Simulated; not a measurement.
# IP2Mn2, PBE0: a self-consistent calculation at fixed positions

Program: an electronic-structure code (development build), plane waves with its own PAW datasets. The cell is a known structure type with other elements put in, then strained and with its atoms displaced. It was generated, and needn't be a real material.

## Input

Lengths are in Å, energies in eV and positions fractional. Keys for the starting density, mixing and convergence are left out.

```yaml
crystal:
  lattice:
    - [0.035033, 4.128782, -0.038477]
    - [4.096223, 0.035033, -0.003775]
    - [2.071734, 2.14415, -6.605233]
  atoms:
    - { symbol: I, position: [0.999564, 0.034943, 0.019047], spin: 0.0 }
    - { symbol: P, position: [0.366779, 0.340732, 0.269758], spin: 0.0 }
    - { symbol: P, position: [0.673245, 0.605399, 0.713623], spin: 0.0 }
    - { symbol: Mn, position: [0.737455, 0.189041, 0.469315], spin: 4.5 }
    - { symbol: Mn, position: [0.333752, 0.736618, 0.506022], spin: 4.5 }
kpoints:
  mp_grid: { grid: [3, 3, 2], shift: [0, 0, 0] }
magnetization:
  spin_polarized: true
scf:
  occupations: { method: fermi_dirac }
  lower_state_search: full
hamiltonian:
  pseudopotentials: { kind: paw }
  xc: pbe0
basis:
  ecutwfc: 420
```

## Result

The hybrid ran on the mesh above. Its free energy and density were then corrected to a 5×5×3 mesh, by adding the change that a PBE run showed between the two meshes.

- Free energy: -16824.2706 eV per cell, -3364.8541 eV per atom (its zero depends on the PAW datasets)
- Valence electrons: 57
- Spin: collinear
- Total spin moment of the cell: about 7.0 μB

Electrons near each atom are the smooth valence density's integral over a sphere (radii in Å: I 1.40, P 1.39, Mn 1.40). The spheres may overlap, only waves up to 11 Å⁻¹ are summed, and the values aren't ionic charges. The spin moments are the program's own, from other spheres that don't overlap.

| Atom | Electrons | Spin moment, μB |
|---|---|---|
| I 1 | 15.00 | -0.35 |
| P 2 | 4.38 | -0.43 |
| P 3 | 4.38 | -0.33 |
| Mn 4 | 14.24 | 3.98 |
| Mn 5 | 14.25 | 3.93 |

Long-wave Fourier components of the smooth valence density, as its integral over the cell times exp(-iG·r), in electrons:

| h k l | d, Å | Re | Im |
|---|---|---|---|
| 0 0 1 | 6.583 | -13.5 | -3.94 |
| 1 0 1 | 3.960 | 17.9 | -2.58 |
| 1 0 0 | 3.918 | 2.30 | 2.02 |
| 0 1 1 | 3.913 | 2.44 | -6.69 |
| 0 1 0 | 3.909 | 11.8 | -2.42 |
| 0 0 2 | 3.292 | 27.7 | 0.28 |
| 1 0 2 | 3.035 | 2.37 | -1.71 |
| 0 1 2 | 2.997 | 19.2 | -0.72 |
| 0 1 -1 | 2.992 | 12.3 | -0.75 |
| 1 0 -1 | 2.979 | 16.8 | -0.46 |
| 1 1 1 | 2.932 | -4.38 | -4.44 |
| 1 -1 0 | 2.883 | -5.23 | 9.99 |
| 1 1 2 | 2.693 | 22.4 | -1.68 |
| 1 1 0 | 2.664 | 25.3 | -1.81 |

This state isn't known to be the ground state.
